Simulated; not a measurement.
# Na2Nb2O6, PBE: a self-consistent calculation at fixed positions

Program: an electronic-structure code (development build), plane waves with its own PAW datasets. The cell matches entry 5910011 of the Crystallography Open Database, at 1.050 times its volume per atom.

## Input

Lengths are in Å, energies in eV and positions fractional. Keys for the starting density, mixing and convergence are left out.

```yaml
crystal:
  lattice:
    - [3.95373622, 3.95373622, 0.0]
    - [0.0, 3.95373622, 3.95373622]
    - [3.95373622, 0.0, 3.95373622]
  atoms:
    - { symbol: Na, position: [0.0, 0.0, 0.0] }
    - { symbol: Na, position: [0.5, 0.5, 0.5] }
    - { symbol: Nb, position: [0.25, 0.25, 0.25] }
    - { symbol: Nb, position: [0.75, 0.75, 0.75] }
    - { symbol: O, position: [0.0, 0.5, 0.5] }
    - { symbol: O, position: [0.5, 0.0, 0.0] }
    - { symbol: O, position: [0.0, 0.5, 0.0] }
    - { symbol: O, position: [0.5, 0.0, 0.5] }
    - { symbol: O, position: [0.0, 0.0, 0.5] }
    - { symbol: O, position: [0.5, 0.5, 0.0] }
kpoints:
  mp_grid: { grid: [4, 4, 4], shift: [0.0, 0.0, 0.0] }
magnetization:
  spin_polarized: false
scf:
  occupations: { method: gaussian, width: 0.2082 }
hamiltonian:
  pseudopotentials: { kind: paw }
  xc: pbe
basis:
  ecutwfc: 420
```

## Result

- Free energy: -15491.9908 eV per cell, -1549.1991 eV per atom (its zero depends on the PAW datasets)
- Energy extrapolated to zero smearing: -15491.9908 eV per cell
- Valence electrons: 80
- k-points at the start of the run: 8
- Spin: not polarised

Electrons near each atom are the smooth valence density's integral over a sphere (radii in Å: Na 1.40, Nb 1.40, O 0.95). The spheres may overlap, only waves up to 11 Å⁻¹ are summed, and the values aren't ionic charges.

| Atom | Electrons |
|---|---|
| Na 1 | 8.21 |
| Na 2 | 8.21 |
| Nb 3 | 12.09 |
| Nb 4 | 12.09 |
| O 5 | 5.77 |
| O 6 | 5.77 |
| O 7 | 5.77 |
| O 8 | 5.77 |
| O 9 | 5.77 |
| O 10 | 5.77 |

Long-wave Fourier components of the smooth valence density, as its integral over the cell times exp(-iG·r), in electrons:

| h k l | d, Å | Re | Im |
|---|---|---|---|
| 1 0 1 | 3.954 | -12.5 | 0.00 |
| 1 1 0 | 3.954 | -12.5 | 0.00 |
| 0 1 1 | 3.954 | -12.5 | 0.00 |
| 1 2 1 | 2.796 | 16.5 | 0.00 |
| 0 1 -1 | 2.796 | 16.5 | 0.00 |
| 1 0 -1 | 2.796 | 16.5 | 0.00 |
| 1 1 2 | 2.796 | 16.5 | 0.00 |
| 1 -1 0 | 2.796 | 16.5 | 0.00 |
| 2 1 1 | 2.796 | 16.5 | 0.00 |
| 0 2 0 | 2.283 | 23.8 | 0.00 |
| 0 0 2 | 2.283 | 23.8 | 0.00 |
| 2 0 0 | 2.283 | 23.8 | 0.00 |
| 2 2 2 | 2.283 | 23.8 | 0.00 |
| 2 0 2 | 1.977 | 35.9 | 0.00 |

This state isn't known to be the ground state.
